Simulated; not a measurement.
# MgBeCl6, PBE: a self-consistent calculation at fixed positions

Program: an electronic-structure code (development build), plane waves with its own PAW datasets. The cell is a known structure type with other elements put in, at an estimated volume. It was generated, and needn't be a real material.

## Input

Lengths are in Å, energies in eV and positions fractional. Keys for the starting density, mixing and convergence are left out.

```yaml
crystal:
  lattice:
    - [3.126954, 5.416039, 0.0]
    - [-3.126954, 5.416039, 0.0]
    - [-3.126954, 1.805342, 5.543142]
  atoms:
    - { symbol: Mg, position: [0.0, 0.0, 0.0] }
    - { symbol: Be, position: [0.5, 0.0, 0.5] }
    - { symbol: Cl, position: [0.239, 0.859, 0.76] }
    - { symbol: Cl, position: [0.902, 0.479, 0.76] }
    - { symbol: Cl, position: [0.619, 0.142, 0.76] }
    - { symbol: Cl, position: [0.761, 0.141, 0.24] }
    - { symbol: Cl, position: [0.098, 0.521, 0.24] }
    - { symbol: Cl, position: [0.381, 0.858, 0.24] }
kpoints:
  mp_grid: { grid: [4, 4, 3], shift: [0.0, 0.5, 0.0] }
magnetization:
  spin_polarized: false
scf:
  occupations: { method: fermi_dirac }
  lower_state_search: "off"
hamiltonian:
  pseudopotentials: { kind: paw }
  xc: pbe
basis:
  ecutwfc: 420
```

## Result

- Free energy: -8498.9045 eV per cell, -1062.3631 eV per atom (its zero depends on the PAW datasets)
- Energy extrapolated to zero smearing: -8498.7050 eV per cell
- Valence electrons: 54
- k-points at the start of the run: 24
- Spin: not polarised

Electrons near each atom are the smooth valence density's integral over a sphere (radii in Å: Mg 1.40, Be 1.31, Cl 1.28). The spheres may overlap, only waves up to 11 Å⁻¹ are summed, and the values aren't ionic charges.

| Atom | Electrons |
|---|---|
| Mg 1 | 9.48 |
| Be 2 | 1.08 |
| Cl 3 | 6.11 |
| Cl 4 | 6.11 |
| Cl 5 | 6.11 |
| Cl 6 | 6.11 |
| Cl 7 | 6.11 |
| Cl 8 | 6.11 |

Long-wave Fourier components of the smooth valence density, as its integral over the cell times exp(-iG·r), in electrons:

| h k l | d, Å | Re | Im |
|---|---|---|---|
| 0 0 1 | 5.543 | 9.68 | 0.00 |
| 1 1 0 | 5.150 | 9.16 | 0.00 |
| 1 0 0 | 5.150 | 9.16 | 0.00 |
| 0 1 1 | 5.150 | 9.16 | 0.00 |
| 1 1 1 | 4.538 | 11.7 | 0.00 |
| 1 0 -1 | 4.538 | 11.7 | 0.00 |
| 0 1 0 | 4.538 | 11.7 | 0.00 |
| 0 1 2 | 3.298 | 5.76 | 0.00 |
| 1 1 -1 | 3.298 | 5.76 | 0.00 |
| 1 0 1 | 3.298 | 5.76 | 0.00 |
| 2 1 0 | 3.127 | -3.09 | 0.00 |
| 1 2 1 | 3.127 | -3.09 | 0.00 |
| 1 -1 -1 | 3.127 | -3.09 | 0.00 |
| 1 1 2 | 2.834 | 5.91 | 0.00 |

This state isn't known to be the ground state.
